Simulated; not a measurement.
# Ni2F4, r2SCAN +U with spin-orbit coupling: a self-consistent calculation at fixed positions

Program: an electronic-structure code (development build), plane waves with its own PAW datasets. The cell is a known structure type with other elements put in, at an estimated volume. It was generated, and needn't be a real material.

## Input

Lengths are in Å, energies in eV and positions fractional. Keys for the starting density, mixing and convergence are left out.

```yaml
crystal:
  lattice:
    - [2.420241, 2.420241, 4.840482]
    - [4.840482, 2.420241, 2.420241]
    - [2.420241, 4.840482, 2.420241]
  atoms:
    - { symbol: Ni, position: [0.0, 0.0, 0.0], spin: 2, spin_axis: [0.40825, 0.8165, 0.40825] }
    - { symbol: Ni, position: [0.5, 0.5, 0.5], spin: 2, spin_axis: [0.40825, 0.8165, 0.40825] }
    - { symbol: F, position: [0.125, 0.125, 0.125] }
    - { symbol: F, position: [0.625, 0.625, 0.625] }
    - { symbol: F, position: [0.375, 0.375, 0.375] }
    - { symbol: F, position: [0.875, 0.875, 0.875] }
kpoints:
  mp_grid: { grid: [6, 6, 6], shift: [0.5, 0.5, 0.5] }
magnetization:
  noncollinear: true
  spin_orbit: true
scf:
  occupations: { method: fermi_dirac }
hamiltonian:
  pseudopotentials: { kind: paw_fr }
  xc: r2scan
  hubbard:
    projectors: all-electron-ortho-atomic
    sites: [{ species: Ni, l: d, u_eff: 3.57 }]
basis:
  ecutwfc: 500
```

## Result

- Free energy: -14925.4469 eV per cell, -2487.5745 eV per atom (its zero depends on the PAW datasets)
- Energy extrapolated to zero smearing: -14925.4469 eV per cell
- Valence electrons: 64
- k-points at the start of the run: 63
- Spin: spinor wavefunctions
- Total spin moment of the cell: about (1.6, 3.3, 1.6) μB

Electrons near each atom are the smooth valence density's integral over a sphere (radii in Å: Ni 1.38, F 0.96). The spheres may overlap, only waves up to 11 Å⁻¹ are summed, and the values aren't ionic charges. The spin moments are the program's own, under a smooth weight round each atom that overlaps its neighbours', so an atom can show some of a neighbour's spin and they needn't add up to the total.

| Atom | Electrons | Spin moment (x, y, z), μB |
|---|---|---|
| Ni 1 | 17.26 | 0.74, 1.48, 0.74 |
| Ni 2 | 17.26 | 0.74, 1.48, 0.74 |
| F 3 | 6.80 | 0.09, 0.18, 0.09 |
| F 4 | 6.80 | 0.09, 0.18, 0.09 |
| F 5 | 6.80 | 0.09, 0.18, 0.09 |
| F 6 | 6.80 | 0.09, 0.18, 0.09 |

Eigenvalues of the Hubbard occupation matrices (spin and orbital together):

- Ni 1 3d: 0.07 0.07 1.00 1.00 1.00 1.00 1.00 1.00 1.00 1.00
- Ni 2 3d: 0.07 0.07 1.00 1.00 1.00 1.00 1.00 1.00 1.00 1.00

Long-wave Fourier components of the smooth valence density, as its integral over the cell times exp(-iG·r), in electrons:

| h k l | d, Å | Re | Im |
|---|---|---|---|
| 0 1 1 | 2.795 | 25.9 | 0.00 |
| 1 0 1 | 2.795 | 25.9 | 0.00 |
| 1 1 0 | 2.795 | 25.9 | 0.00 |
| 2 2 2 | 2.795 | 25.9 | 0.00 |
| 1 2 1 | 2.420 | 4.75 | 0.00 |
| 2 1 1 | 2.420 | 4.75 | 0.00 |
| 1 1 2 | 2.420 | 4.75 | 0.00 |
| 0 1 -1 | 1.711 | 31.5 | 0.00 |
| 1 -1 0 | 1.711 | 31.6 | 0.00 |
| 3 2 3 | 1.711 | 31.6 | 0.00 |
| 1 0 -1 | 1.711 | 31.5 | 0.00 |
| 3 3 2 | 1.711 | 31.5 | 0.00 |
| 2 3 3 | 1.711 | 31.6 | 0.00 |
| 0 0 2 | 1.460 | 15.3 | 0.00 |

This state isn't known to be the ground state.
